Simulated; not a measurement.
# Cu4S8LiCd3, PBE: a self-consistent calculation at fixed positions

Program: an electronic-structure code (development build), plane waves with its own PAW datasets. The cell is a crystal's, with a point defect. It was generated, and needn't be a real material.

## Input

Lengths are in Å, energies in eV and positions fractional. Keys for the starting density, mixing and convergence are left out.

```yaml
crystal:
  lattice:
    - [12.958026, -0.024404, -0.004783]
    - [-0.007222, 3.839048, -0.016956]
    - [-0.002237, -0.026793, 6.10483]
  atoms:
    - { symbol: Cu, position: [0.447612, 0.248894, 0.389548] }
    - { symbol: Cu, position: [0.053946, 0.745453, 0.889544] }
    - { symbol: Cu, position: [0.949117, 0.254307, 0.11483] }
    - { symbol: Cu, position: [0.55353, 0.758784, 0.608017] }
    - { symbol: S, position: [0.458069, 0.251214, 0.761087] }
    - { symbol: S, position: [0.033443, 0.753146, 0.260001] }
    - { symbol: S, position: [0.960376, 0.244549, 0.745713] }
    - { symbol: S, position: [0.534888, 0.75054, 0.24046] }
    - { symbol: Li, position: [0.136156, 0.265602, 0.49597] }
    - { symbol: Cd, position: [0.362377, 0.753564, 0.999061] }
    - { symbol: Cd, position: [0.633441, 0.248487, 0.008164] }
    - { symbol: Cd, position: [0.863671, 0.751, 0.503627] }
    - { symbol: S, position: [0.294335, 0.2525, 0.226505] }
    - { symbol: S, position: [0.206414, 0.750698, 0.731536] }
    - { symbol: S, position: [0.794432, 0.248063, 0.274618] }
    - { symbol: S, position: [0.703682, 0.761194, 0.76715] }
kpoints:
  mp_grid: { grid: [2, 5, 3], shift: [0.5, 0.5, 0.5] }
magnetization:
  spin_polarized: false
scf:
  occupations: { method: fermi_dirac }
  lower_state_search: "off"
hamiltonian:
  pseudopotentials: { kind: paw }
  xc: pbe
basis:
  ecutwfc: 420
```

## Result

- Free energy: -58688.9372 eV per cell, -3668.0586 eV per atom (its zero depends on the PAW datasets)
- Energy extrapolated to zero smearing: -58688.6953 eV per cell
- Valence electrons: 187
- k-points at the start of the run: 15
- Spin: not polarised

Electrons near each atom are the smooth valence density's integral over a sphere (radii in Å: Cu 1.40, S 1.32, Li 1.40, Cd 1.40). The spheres may overlap, only waves up to 11 Å⁻¹ are summed, and the values aren't ionic charges.

| Atom | Electrons |
|---|---|
| Cu 1 | 18.76 |
| Cu 2 | 18.70 |
| Cu 3 | 18.78 |
| Cu 4 | 18.76 |
| S 5 | 5.36 |
| S 6 | 5.33 |
| S 7 | 5.34 |
| S 8 | 5.40 |
| Li 9 | 2.64 |
| Cd 10 | 18.79 |
| Cd 11 | 18.73 |
| Cd 12 | 18.77 |
| S 13 | 5.31 |
| S 14 | 5.24 |
| S 15 | 5.35 |
| S 16 | 5.37 |

Long-wave Fourier components of the smooth valence density, as its integral over the cell times exp(-iG·r), in electrons:

| h k l | d, Å | Re | Im |
|---|---|---|---|
| 1 0 0 | 12.958 | -11.0 | 11.9 |
| 2 0 0 | 6.479 | 48.9 | 15.1 |
| 0 0 1 | 6.105 | 14.9 | -0.96 |
| 1 0 -1 | 5.524 | 12.0 | -13.0 |
| 1 0 1 | 5.521 | 13.3 | -12.0 |
| 2 0 -1 | 4.445 | -27.9 | -13.2 |
| 2 0 1 | 4.441 | 24.4 | -15.3 |
| 3 0 0 | 4.319 | 12.0 | 8.43 |
| 0 1 0 | 3.839 | 0.93 | 13.2 |
| 1 -1 0 | 3.685 | -11.6 | -8.05 |
| 1 1 0 | 3.677 | 7.59 | 9.41 |
| 3 0 -1 | 3.527 | 64.6 | -5.62 |
| 3 0 1 | 3.525 | 65.8 | -7.64 |
| 2 -1 0 | 3.308 | -4.96 | 2.64 |

This state isn't known to be the ground state.
